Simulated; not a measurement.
# DyAu2, r2SCAN: a self-consistent calculation at fixed positions

Program: an electronic-structure code (development build), plane waves with its own PAW datasets. The cell is a known structure type with other elements put in, at an estimated volume. It was generated, and needn't be a real material.

## Input

Lengths are in Å, energies in eV and positions fractional. Keys for the starting density, mixing and convergence are left out.

```yaml
crystal:
  lattice:
    - [0.0, 3.663393, 0.0]
    - [3.663393, 0.0, 0.0]
    - [1.831696, 1.831696, -4.569543]
  atoms:
    - { symbol: Dy, position: [0.0, 0.0, 0.0] }
    - { symbol: Au, position: [0.327, 0.327, 0.346] }
    - { symbol: Au, position: [0.673, 0.673, 0.654] }
kpoints:
  mp_grid: { grid: [5, 5, 4], shift: [0.0, 0.0, 0.0] }
magnetization:
  spin_polarized: false
scf:
  occupations: { method: methfessel_paxton, width: 0.014 }
hamiltonian:
  pseudopotentials: { kind: paw }
  xc: r2scan
basis:
  ecutwfc: 500
```

## Result

- Free energy: -36942.7803 eV per cell, -12314.2601 eV per atom (its zero depends on the PAW datasets)
- Energy extrapolated to zero smearing: -36942.7802 eV per cell
- Valence electrons: 58
- k-points at the start of the run: 51 (the crystal's symmetry wasn't imposed)
- Spin: not polarised

Electrons near each atom are the smooth valence density's integral over a sphere (radii in Å: Dy 1.40, Au 1.40). The spheres may overlap, only waves up to 11 Å⁻¹ are summed, and the values aren't ionic charges.

| Atom | Electrons |
|---|---|
| Dy 1 | 17.87 |
| Au 2 | 17.93 |
| Au 3 | 17.93 |

Long-wave Fourier components of the smooth valence density, as its integral over the cell times exp(-iG·r), in electrons:

| h k l | d, Å | Re | Im |
|---|---|---|---|
| 0 0 1 | 4.569 | -1.46 | 0.00 |
| 0 1 0 | 3.400 | 1.58 | 0.00 |
| 1 0 0 | 3.400 | 1.58 | 0.00 |
| 0 1 1 | 3.400 | 1.58 | 0.00 |
| 1 0 1 | 3.400 | 1.58 | 0.00 |
| 1 -1 0 | 2.590 | 31.5 | 0.00 |
| 1 1 1 | 2.590 | 31.5 | 0.00 |
| 0 1 -1 | 2.342 | 28.0 | 0.00 |
| 1 0 -1 | 2.342 | 28.0 | 0.00 |
| 0 1 2 | 2.342 | 28.0 | 0.00 |
| 1 0 2 | 2.342 | 28.0 | 0.00 |
| 0 0 2 | 2.285 | 3.69 | 0.00 |
| 1 1 0 | 2.253 | 0.34 | 0.00 |
| 1 -1 1 | 2.253 | 0.34 | 0.00 |

This state isn't known to be the ground state.
